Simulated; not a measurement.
# F6NaTl2Ni, r2SCAN: a self-consistent calculation at fixed positions

Program: an electronic-structure code (development build), plane waves with its own PAW datasets. The cell is a known structure type with other elements put in, then strained and with its atoms displaced. It was generated, and needn't be a real material.

## Input

Lengths are in Å, energies in eV and positions fractional. Keys for the starting density, mixing and convergence are left out.

```yaml
crystal:
  lattice:
    - [0.012434, 4.303717, 4.400226]
    - [4.21402, 0.121612, 4.291048]
    - [4.259729, 4.240248, 0.075903]
  atoms:
    - { symbol: F, position: [0.797641, 0.225301, 0.2226] }
    - { symbol: F, position: [0.189297, 0.762431, 0.221594] }
    - { symbol: F, position: [0.22636, 0.753588, 0.772488] }
    - { symbol: F, position: [0.818434, 0.266605, 0.712452] }
    - { symbol: F, position: [0.275096, 0.216521, 0.765711] }
    - { symbol: F, position: [0.766579, 0.741097, 0.25902] }
    - { symbol: Na, position: [0.522598, 0.500632, 0.485829] }
    - { symbol: Tl, position: [0.245224, 0.253738, 0.257099] }
    - { symbol: Tl, position: [0.749003, 0.784532, 0.716352] }
    - { symbol: Ni, position: [0.045711, 0.956638, 0.988134] }
kpoints:
  mp_grid: { grid: [4, 4, 4], shift: [0.0, 0.0, 0.0] }
magnetization:
  spin_polarized: false
scf:
  occupations: { method: fermi_dirac }
  lower_state_search: "off"
hamiltonian:
  pseudopotentials: { kind: paw }
  xc: r2scan
basis:
  ecutwfc: 500
```

## Result

- Free energy: -35112.1891 eV per cell, -3511.2189 eV per atom (its zero depends on the PAW datasets)
- Energy extrapolated to zero smearing: -35112.1188 eV per cell
- Valence electrons: 95
- k-points at the start of the run: 36
- Spin: not polarised

Electrons near each atom are the smooth valence density's integral over a sphere (radii in Å: F 0.96, Na 1.40, Tl 1.40, Ni 1.38). The spheres may overlap, only waves up to 11 Å⁻¹ are summed, and the values aren't ionic charges.

| Atom | Electrons |
|---|---|
| F 1 | 6.67 |
| F 2 | 6.85 |
| F 3 | 6.74 |
| F 4 | 6.67 |
| F 5 | 6.67 |
| F 6 | 6.68 |
| Na 7 | 8.48 |
| Tl 8 | 11.11 |
| Tl 9 | 11.12 |
| Ni 10 | 18.66 |

Long-wave Fourier components of the smooth valence density, as its integral over the cell times exp(-iG·r), in electrons:

| h k l | d, Å | Re | Im |
|---|---|---|---|
| 1 1 1 | 4.987 | 13.9 | 1.84 |
| 1 0 0 | 4.966 | 15.2 | -3.46 |
| 0 0 1 | 4.870 | 7.35 | 0.24 |
| 0 1 0 | 4.800 | 11.1 | 4.05 |
| 1 1 0 | 4.304 | 15.5 | -0.95 |
| 0 1 1 | 4.230 | 16.2 | 7.56 |
| 1 0 1 | 4.208 | 17.5 | -10.8 |
| 2 1 1 | 3.077 | 26.1 | -3.42 |
| 1 0 -1 | 3.030 | 21.3 | -7.99 |
| 1 2 1 | 3.005 | 21.2 | 0.61 |
| 1 1 2 | 3.005 | 23.9 | -2.10 |
| 1 -1 0 | 2.963 | 21.5 | -8.20 |
| 0 1 -1 | 2.946 | 22.4 | 0.85 |
| 2 1 0 | 2.620 | 15.1 | -3.09 |

This state isn't known to be the ground state.
